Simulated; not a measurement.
# Na, PBEsol: a self-consistent calculation at fixed positions

Program: an electronic-structure code (development build), plane waves with its own PAW datasets. The cell is a known structure type with other elements put in, at an estimated volume. It was generated, and needn't be a real material.

## Input

Lengths are in Å, energies in eV and positions fractional. Keys for the starting density, mixing and convergence are left out.

```yaml
crystal:
  lattice:
    - [1.614487, 0.932128, 2.084834]
    - [-1.614487, 0.932128, 2.084834]
    - [0.0, -1.864247, 2.084834]
  atoms:
    - { symbol: Na, position: [0.0, 0.0, 0.0] }
kpoints:
  mp_grid: { grid: [7, 7, 7], shift: [0.5, 0.5, 0.5] }
magnetization:
  spin_polarized: false
scf:
  occupations: { method: fermi_dirac }
  lower_state_search: "off"
hamiltonian:
  pseudopotentials: { kind: paw }
  xc: pbesol
basis:
  ecutwfc: 420
```

## Result

- Free energy: -1475.2367 eV per cell, -1475.2367 eV per atom (its zero depends on the PAW datasets)
- Energy extrapolated to zero smearing: -1475.2275 eV per cell
- Valence electrons: 9
- k-points at the start of the run: 44
- Spin: not polarised

Electrons near each atom are the smooth valence density's integral over a sphere (radii in Å: Na 1.40). The spheres may overlap, only waves up to 11 Å⁻¹ are summed, and the values aren't ionic charges.

| Atom | Electrons |
|---|---|
| Na 1 | 8.49 |

Long-wave Fourier components of the smooth valence density, as its integral over the cell times exp(-iG·r), in electrons:

| h k l | d, Å | Re | Im |
|---|---|---|---|
| 0 0 1 | 2.553 | 6.13 | 0.00 |
| 0 1 0 | 2.553 | 6.13 | 0.00 |
| 1 0 0 | 2.553 | 6.13 | 0.00 |
| 1 1 1 | 2.085 | 5.47 | 0.00 |
| 0 1 1 | 2.084 | 5.48 | 0.00 |
| 1 0 1 | 2.084 | 5.48 | 0.00 |
| 1 1 0 | 2.084 | 5.48 | 0.00 |
| 0 1 -1 | 1.615 | 4.36 | 0.00 |
| 1 0 -1 | 1.615 | 4.36 | 0.00 |
| 1 -1 0 | 1.615 | 4.36 | 0.00 |
| 1 1 2 | 1.365 | 3.47 | 0.00 |
| 1 2 1 | 1.365 | 3.47 | 0.00 |
| 2 1 1 | 1.365 | 3.47 | 0.00 |
| 1 1 -1 | 1.365 | 3.48 | 0.00 |

This state isn't known to be the ground state.
